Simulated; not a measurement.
# Lu2P2O8, r2SCAN: a self-consistent calculation at fixed positions

Program: an electronic-structure code (development build), plane waves with its own PAW datasets. The cell is a slab in vacuum. It was generated, and needn't be a real material.

## Input

Lengths are in Å, energies in eV and positions fractional. Keys for the starting density, mixing and convergence are left out.

```yaml
crystal:
  lattice:
    - [5.863719, 0.0, 0.0]
    - [1.716897, 5.441582, 0.0]
    - [0.0, 0.0, 20.57798583]
  atoms:
    - { symbol: Lu, position: [0.9907, 0.452573, 0.52711013] }
    - { symbol: Lu, position: [0.575178, 0.071451, 0.47151904] }
    - { symbol: P, position: [0.36994, 0.864321, 0.58693722] }
    - { symbol: P, position: [0.204581, 0.681779, 0.41306278] }
    - { symbol: O, position: [0.275915, 0.097675, 0.5522817] }
    - { symbol: O, position: [0.736739, 0.224443, 0.56349148] }
    - { symbol: O, position: [0.61495, 0.743813, 0.54904731] }
    - { symbol: O, position: [0.374527, 0.873094, 0.42744487] }
    - { symbol: O, position: [0.346295, 0.42762, 0.45129863] }
    - { symbol: O, position: [0.258912, 0.693199, 0.57650985] }
    - { symbol: O, position: [0.975647, 0.785057, 0.4586468] }
    - { symbol: O, position: [0.849407, 0.321579, 0.43707237] }
kpoints:
  mp_grid: { grid: [3, 4, 1], shift: [0.0, 0.0, 0.0] }
magnetization:
  spin_polarized: false
scf:
  occupations: { method: fermi_dirac, width: 0.0659 }
  lower_state_search: "off"
hamiltonian:
  pseudopotentials: { kind: paw }
  xc: r2scan
efield:
  axis: 3
  dipole_correction: true
basis:
  ecutwfc: 500
```

## Result

- Free energy: -35555.9482 eV per cell, -2962.9957 eV per atom (its zero depends on the PAW datasets)
- Energy extrapolated to zero smearing: -35555.8400 eV per cell
- Valence electrons: 108
- k-points at the start of the run: 7
- Spin: not polarised

Electrons near each atom are the smooth valence density's integral over a sphere (radii in Å: Lu 1.40, P 1.39, O 0.95). The spheres may overlap, only waves up to 11 Å⁻¹ are summed, and the values aren't ionic charges.

| Atom | Electrons |
|---|---|
| Lu 1 | 22.75 |
| Lu 2 | 22.92 |
| P 3 | 9.49 |
| P 4 | 6.70 |
| O 5 | 6.00 |
| O 6 | 5.42 |
| O 7 | 5.84 |
| O 8 | 5.75 |
| O 9 | 5.83 |
| O 10 | 6.07 |
| O 11 | 5.83 |
| O 12 | 5.41 |

Long-wave Fourier components of the smooth valence density, as its integral over the cell times exp(-iG·r), in electrons:

| h k l | d, Å | Re | Im |
|---|---|---|---|
| 0 0 1 | 20.578 | -101 | 0.30 |
| 0 0 2 | 10.289 | 83.7 | -0.46 |
| 0 0 3 | 6.859 | -59.1 | 0.35 |
| 1 0 0 | 5.592 | -3.27 | 0.54 |
| 0 1 0 | 5.442 | 0.55 | -6.18 |
| 1 0 1 | 5.396 | 3.55 | 1.65 |
| 1 0 -1 | 5.396 | 1.69 | -5.22 |
| 0 1 1 | 5.261 | -1.06 | 3.32 |
| 0 1 -1 | 5.261 | 0.40 | 10.8 |
| 0 0 4 | 5.144 | 33.3 | 0.07 |
| 1 0 2 | 4.913 | -2.73 | -2.23 |
| 1 0 -2 | 4.913 | 0.97 | 12.1 |
| 0 1 2 | 4.810 | 1.11 | -1.55 |
| 0 1 -2 | 4.810 | -1.63 | -17.0 |

This state isn't known to be the ground state.
